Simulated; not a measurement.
# YbSe, PBE: a self-consistent calculation at fixed positions

Program: an electronic-structure code (development build), plane waves with its own PAW datasets. The cell matches entry 1010894 of the Crystallography Open Database, at 0.998 times its volume per atom.

## Input

Lengths are in Å, energies in eV and positions fractional. Keys for the starting density, mixing and convergence are left out.

```yaml
crystal:
  lattice:
    - [0.0, 2.931846, 2.931846]
    - [2.931846, 0.0, 2.931846]
    - [2.931846, 2.931846, 0.0]
  atoms:
    - { symbol: Yb, position: [0.5, 0.5, 0.5] }
    - { symbol: Se, position: [0.0, 0.0, 0.0] }
kpoints:
  mp_grid: { grid: [5, 5, 5], shift: [0.0, 0.0, 0.0] }
magnetization:
  spin_polarized: false
scf:
  occupations: { method: tetrahedron }
  lower_state_search: "off"
hamiltonian:
  pseudopotentials: { kind: paw }
  xc: pbe
basis:
  ecutwfc: 420
```

## Result

- Free energy: -19267.9554 eV per cell, -9633.9777 eV per atom (its zero depends on the PAW datasets)
- Valence electrons: 40
- k-points at the start of the run: 10
- Spin: not polarised

Electrons near each atom are the smooth valence density's integral over a sphere (radii in Å: Yb 1.40, Se 1.40). The spheres may overlap, only waves up to 11 Å⁻¹ are summed, and the values aren't ionic charges.

| Atom | Electrons |
|---|---|
| Yb 1 | 22.09 |
| Se 2 | 15.18 |

Long-wave Fourier components of the smooth valence density, as its integral over the cell times exp(-iG·r), in electrons:

| h k l | d, Å | Re | Im |
|---|---|---|---|
| 0 0 1 | 3.385 | -5.81 | 0.00 |
| 0 1 0 | 3.385 | -5.81 | 0.00 |
| 1 0 0 | 3.385 | -5.81 | 0.00 |
| 1 1 1 | 3.385 | -5.81 | 0.00 |
| 0 1 1 | 2.932 | 27.0 | 0.00 |
| 1 0 1 | 2.932 | 27.0 | 0.00 |
| 1 1 0 | 2.932 | 27.0 | 0.00 |
| 0 1 -1 | 2.073 | 20.4 | 0.00 |
| 1 0 -1 | 2.073 | 20.4 | 0.00 |
| 1 1 2 | 2.073 | 20.4 | 0.00 |
| 1 2 1 | 2.073 | 20.4 | 0.00 |
| 1 -1 0 | 2.073 | 20.4 | 0.00 |
| 2 1 1 | 2.073 | 20.4 | 0.00 |
| 0 1 2 | 1.768 | -3.57 | 0.00 |

This state isn't known to be the ground state.
